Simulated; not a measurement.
# O2S2La2Cu2, PBE: a self-consistent calculation at fixed positions

Program: an electronic-structure code (development build), plane waves with its own PAW datasets. The cell matches entry 1532334 of the Crystallography Open Database, at 0.984 times its volume per atom.

## Input

Lengths are in Å, energies in eV and positions fractional. Keys for the starting density, mixing and convergence are left out.

```yaml
crystal:
  lattice:
    - [3.975067, 0.0, 0.0]
    - [0.0, 3.975067, 0.0]
    - [0.0, 0.0, 8.472281]
  atoms:
    - { symbol: O, position: [0.25, 0.75, 0.0] }
    - { symbol: O, position: [0.75, 0.25, 0.0] }
    - { symbol: S, position: [0.25, 0.25, 0.661] }
    - { symbol: S, position: [0.75, 0.75, 0.339] }
    - { symbol: La, position: [0.25, 0.25, 0.1478] }
    - { symbol: La, position: [0.75, 0.75, 0.8522] }
    - { symbol: Cu, position: [0.25, 0.75, 0.5] }
    - { symbol: Cu, position: [0.75, 0.25, 0.5] }
kpoints:
  mp_grid: { grid: [5, 5, 2], shift: [0.5, 0.5, 0.5] }
magnetization:
  spin_polarized: true
  magnetic_field: 15.31
scf:
  occupations: { method: gaussian, width: 0.0265 }
hamiltonian:
  pseudopotentials: { kind: paw }
  xc: pbe
basis:
  ecutwfc: 420
```

## Result

- Free energy: -28700.9177 eV per cell, -3587.6147 eV per atom (its zero depends on the PAW datasets)
- Energy extrapolated to zero smearing: -28700.9177 eV per cell
- Valence electrons: 84
- k-points at the start of the run: 6
- Spin: collinear, with every site's spin moment under 0.01 μB

Electrons near each atom are the smooth valence density's integral over a sphere (radii in Å: O 0.95, S 1.32, La 1.40, Cu 1.40). The spheres may overlap, only waves up to 11 Å⁻¹ are summed, and the values aren't ionic charges.

| Atom | Electrons |
|---|---|
| O 1 | 5.74 |
| O 2 | 5.74 |
| S 3 | 5.46 |
| S 4 | 5.46 |
| La 5 | 8.34 |
| La 6 | 8.34 |
| Cu 7 | 18.62 |
| Cu 8 | 18.62 |

Long-wave Fourier components of the smooth valence density, as its integral over the cell times exp(-iG·r), in electrons:

| h k l | d, Å | Re | Im |
|---|---|---|---|
| 0 0 1 | 8.472 | -19.3 | 0.00 |
| 0 0 2 | 4.236 | 36.4 | 0.00 |
| 0 1 1 | 3.599 | -2.61 | 0.00 |
| 0 1 -1 | 3.599 | 2.61 | 0.00 |
| 1 0 1 | 3.599 | -2.61 | 0.00 |
| 1 0 -1 | 3.599 | 2.61 | 0.00 |
| 0 1 2 | 2.899 | -11.8 | 0.00 |
| 0 1 -2 | 2.899 | 11.8 | 0.00 |
| 1 0 2 | 2.899 | -11.8 | 0.00 |
| 1 0 -2 | 2.899 | 11.8 | 0.00 |
| 0 0 3 | 2.824 | -21.7 | 0.00 |
| 1 1 0 | 2.811 | 25.1 | 0.00 |
| 1 -1 0 | 2.811 | -25.1 | 0.00 |
| 1 1 1 | 2.668 | -20.8 | 0.00 |

This state isn't known to be the ground state.
